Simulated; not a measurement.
# La2Se4V2O2, r2SCAN: a self-consistent calculation at fixed positions

Program: an electronic-structure code (development build), plane waves with its own PAW datasets. The cell is a slab in vacuum. It was generated, and needn't be a real material.

## Input

Lengths are in Å, energies in eV and positions fractional. Keys for the starting density, mixing and convergence are left out.

```yaml
crystal:
  lattice:
    - [8.222198, 0.0, 0.0]
    - [0.02703, 6.130293, 0.0]
    - [0.0, 0.0, 16.546689]
  atoms:
    - { symbol: La, position: [0.774857, 0.387809, 0.073211] }
    - { symbol: La, position: [0.229581, 0.397783, 0.21964] }
    - { symbol: Se, position: [0.801145, 0.898036, 0.017398] }
    - { symbol: Se, position: [0.173946, 0.078112, 0.032013] }
    - { symbol: Se, position: [0.550019, 0.140513, 0.18292] }
    - { symbol: Se, position: [0.467319, 0.600939, 0.10882] }
    - { symbol: V, position: [0.9915, 0.869869, 0.146859] }
    - { symbol: V, position: [0.484423, 0.97593, 0.030534] }
    - { symbol: O, position: [0.930019, 0.155711, 0.182446] }
    - { symbol: O, position: [0.065612, 0.570607, 0.128609] }
kpoints:
  mp_grid: { grid: [3, 3, 1], shift: [0.5, 0.0, 0.0] }
magnetization:
  spin_polarized: false
scf:
  occupations: { method: fermi_dirac }
  lower_state_search: "off"
hamiltonian:
  pseudopotentials: { kind: paw }
  xc: r2scan
basis:
  ecutwfc: 500
```

## Result

- Free energy: -41418.1320 eV per cell, -4141.8132 eV per atom (its zero depends on the PAW datasets)
- Energy extrapolated to zero smearing: -41417.9521 eV per cell
- Valence electrons: 124
- k-points at the start of the run: 5
- Spin: not polarised

Electrons near each atom are the smooth valence density's integral over a sphere (radii in Å: La 1.40, Se 1.40, V 1.40, O 0.95). The spheres may overlap, only waves up to 11 Å⁻¹ are summed, and the values aren't ionic charges.

| Atom | Electrons |
|---|---|
| La 1 | 8.08 |
| La 2 | 8.12 |
| Se 3 | 15.03 |
| Se 4 | 14.90 |
| Se 5 | 14.96 |
| Se 6 | 15.04 |
| V 7 | 12.17 |
| V 8 | 11.67 |
| O 9 | 5.57 |
| O 10 | 5.63 |

Long-wave Fourier components of the smooth valence density, as its integral over the cell times exp(-iG·r), in electrons:

| h k l | d, Å | Re | Im |
|---|---|---|---|
| 0 0 1 | 16.547 | 88.3 | -66.6 |
| 0 0 2 | 8.273 | 22.5 | -72.9 |
| 1 0 0 | 8.222 | -4.20 | 2.22 |
| 1 0 1 | 7.363 | -5.19 | 8.19 |
| 1 0 -1 | 7.363 | -0.36 | 2.09 |
| 0 1 0 | 6.130 | 26.5 | -3.16 |
| 1 0 2 | 5.832 | 0.92 | 10.7 |
| 1 0 -2 | 5.832 | -1.47 | 3.37 |
| 0 1 1 | 5.748 | 17.3 | 1.31 |
| 0 1 -1 | 5.748 | 33.0 | 8.38 |
| 0 0 3 | 5.516 | -8.69 | -34.2 |
| 0 1 2 | 4.926 | 22.6 | 9.90 |
| 0 1 -2 | 4.926 | 20.8 | 18.9 |
| 1 1 0 | 4.925 | -0.45 | 12.4 |

This state isn't known to be the ground state.
